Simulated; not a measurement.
# Br8Au8, r2SCAN: a self-consistent calculation at fixed positions

Program: an electronic-structure code (development build), plane waves with its own PAW datasets. The cell is a slab in vacuum. It was generated, and needn't be a real material.

## Input

Lengths are in Å, energies in eV and positions fractional. Keys for the starting density, mixing and convergence are left out.

```yaml
crystal:
  lattice:
    - [4.17863, 0.0, 0.0]
    - [0.14129, 12.421662, 0.0]
    - [0.0, 0.0, 23.66684725]
  atoms:
    - { symbol: Br, position: [0.266838, 0.916512, 0.45005232] }
    - { symbol: Br, position: [0.285597, 0.027209, 0.60329993] }
    - { symbol: Br, position: [0.255255, 0.365556, 0.35915219] }
    - { symbol: Br, position: [0.267004, 0.475069, 0.52735539] }
    - { symbol: Br, position: [0.746404, 0.694293, 0.39078847] }
    - { symbol: Br, position: [0.790631, 0.810076, 0.56045718] }
    - { symbol: Br, position: [0.753137, 0.244546, 0.46870355] }
    - { symbol: Br, position: [0.775528, 0.370219, 0.64084781] }
    - { symbol: Au, position: [0.01684, 0.040257, 0.37350286] }
    - { symbol: Au, position: [0.039503, 0.139289, 0.54243055] }
    - { symbol: Au, position: [0.523489, 0.591161, 0.45920409] }
    - { symbol: Au, position: [0.546665, 0.696924, 0.62433153] }
    - { symbol: Au, position: [0.545335, 0.091555, 0.45926938] }
    - { symbol: Au, position: [0.545228, 0.205761, 0.62563578] }
    - { symbol: Au, position: [0.998996, 0.530058, 0.37943412] }
    - { symbol: Au, position: [0.055769, 0.650466, 0.54196565] }
kpoints:
  mp_grid: { grid: [4, 2, 1], shift: [0.0, 0.0, 0.0] }
magnetization:
  spin_polarized: false
scf:
  occupations: { method: fermi_dirac }
  lower_state_search: "off"
hamiltonian:
  pseudopotentials: { kind: paw }
  xc: r2scan
efield:
  axis: 3
  dipole_correction: true
  amplitude: 0.19
basis:
  ecutwfc: 500
```

## Result

- Free energy: -127647.0987 eV per cell, -7977.9437 eV per atom (its zero depends on the PAW datasets)
- Energy extrapolated to zero smearing: -127647.0630 eV per cell
- Valence electrons: 208
- k-points at the start of the run: 6
- Spin: not polarised

Electrons near each atom are the smooth valence density's integral over a sphere (radii in Å: Br 1.40, Au 1.40). The spheres may overlap, only waves up to 11 Å⁻¹ are summed, and the values aren't ionic charges.

| Atom | Electrons |
|---|---|
| Br 1 | 6.11 |
| Br 2 | 6.34 |
| Br 3 | 6.17 |
| Br 4 | 6.24 |
| Br 5 | 6.45 |
| Br 6 | 6.37 |
| Br 7 | 6.57 |
| Br 8 | 6.19 |
| Au 9 | 17.63 |
| Au 10 | 18.02 |
| Au 11 | 18.04 |
| Au 12 | 17.78 |
| Au 13 | 18.16 |
| Au 14 | 17.89 |
| Au 15 | 18.02 |
| Au 16 | 18.03 |

Long-wave Fourier components of the smooth valence density, as its integral over the cell times exp(-iG·r), in electrons:

| h k l | d, Å | Re | Im |
|---|---|---|---|
| 0 0 1 | 23.667 | -172 | 0.53 |
| 0 1 0 | 12.422 | -3.27 | -3.83 |
| 0 0 2 | 11.833 | 87.1 | -0.75 |
| 0 1 1 | 10.999 | 2.71 | 3.81 |
| 0 1 -1 | 10.999 | -0.27 | -1.61 |
| 0 1 2 | 8.568 | 1.46 | 0.02 |
| 0 1 -2 | 8.568 | 4.29 | 8.25 |
| 0 0 3 | 7.889 | -1.42 | 0.53 |
| 0 1 3 | 6.659 | -5.58 | -2.72 |
| 0 1 -3 | 6.659 | -4.27 | -9.48 |
| 0 2 0 | 6.211 | 6.79 | -80.2 |
| 0 2 1 | 6.007 | -3.66 | 31.5 |
| 0 2 -1 | 6.007 | -9.17 | 112 |
| 0 0 4 | 5.917 | -42.9 | -0.03 |

This state isn't known to be the ground state.
